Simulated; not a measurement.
# Au2Ag2Te8, r2SCAN with spin-orbit coupling: a self-consistent calculation at fixed positions

Program: an electronic-structure code (development build), plane waves with its own PAW datasets. The cell is strained, with displaced atoms. It was generated, and needn't be a real material.

## Input

Lengths are in Å, energies in eV and positions fractional. Keys for the starting density, mixing and convergence are left out.

```yaml
crystal:
  lattice:
    - [-3.063694, 0.000159, 8.276668]
    - [-0.00038, 4.459217, -5.5e-05]
    - [-8.911859, 0.00076, -0.000208]
  atoms:
    - { symbol: Au, position: [0.032318, 0.998778, 0.012793] }
    - { symbol: Au, position: [0.535648, 0.058161, 0.492064] }
    - { symbol: Ag, position: [0.26308, 0.525856, 0.233975] }
    - { symbol: Ag, position: [0.747748, 0.576278, 0.770308] }
    - { symbol: Te, position: [0.985361, 0.953424, 0.70402] }
    - { symbol: Te, position: [0.487438, 0.046701, 0.829893] }
    - { symbol: Te, position: [0.982305, 0.910261, 0.279358] }
    - { symbol: Te, position: [0.526009, 0.936772, 0.194322] }
    - { symbol: Te, position: [0.233407, 0.437275, 0.007163] }
    - { symbol: Te, position: [0.263322, 0.426271, 0.566186] }
    - { symbol: Te, position: [0.735551, 0.600223, 0.112114] }
    - { symbol: Te, position: [0.754525, 0.565292, 0.425142] }
kpoints:
  mp_grid: { grid: [2, 4, 2], shift: [0.0, 0.0, 0.5] }
magnetization:
  noncollinear: true
  spin_orbit: true
scf:
  occupations: { method: fermi_dirac }
hamiltonian:
  pseudopotentials: { kind: paw_fr }
  xc: r2scan
basis:
  ecutwfc: 500
```

## Result

- Free energy: -97330.9819 eV per cell, -8110.9152 eV per atom (its zero depends on the PAW datasets)
- Energy extrapolated to zero smearing: -97330.9026 eV per cell
- Valence electrons: 204
- k-points at the start of the run: 8
- Spin: spinor wavefunctions, with every site's spin moment under 0.01 μB

Electrons near each atom are the smooth valence density's integral over a sphere (radii in Å: Au 1.40, Ag 1.40, Te 1.40). The spheres may overlap, only waves up to 11 Å⁻¹ are summed, and the values aren't ionic charges.

| Atom | Electrons |
|---|---|
| Au 1 | 18.11 |
| Au 2 | 17.84 |
| Ag 3 | 18.45 |
| Ag 4 | 18.00 |
| Te 5 | 14.04 |
| Te 6 | 14.04 |
| Te 7 | 14.48 |
| Te 8 | 14.39 |
| Te 9 | 14.48 |
| Te 10 | 13.97 |
| Te 11 | 14.38 |
| Te 12 | 14.24 |

Long-wave Fourier components of the smooth valence density, as its integral over the cell times exp(-iG·r), in electrons:

| h k l | d, Å | Re | Im |
|---|---|---|---|
| 0 0 1 | 8.358 | 8.54 | -14.4 |
| 1 0 0 | 8.277 | -2.16 | 4.62 |
| 1 0 1 | 7.278 | 5.90 | -9.12 |
| 1 0 -1 | 5.067 | 25.6 | -10.5 |
| 0 1 0 | 4.459 | 1.68 | 17.5 |
| 1 0 2 | 4.394 | -17.2 | -20.1 |
| 2 0 1 | 4.359 | -3.09 | -0.92 |
| 0 0 2 | 4.179 | -8.27 | -11.7 |
| 2 0 0 | 4.138 | -4.14 | -9.10 |
| 0 1 1 | 3.934 | 16.3 | 12.9 |
| 0 1 -1 | 3.934 | -10.6 | -1.91 |
| 1 -1 0 | 3.926 | 27.6 | -6.94 |
| 1 1 0 | 3.926 | -23.9 | 17.9 |
| 1 1 1 | 3.803 | 20.3 | -14.8 |

This state isn't known to be the ground state.
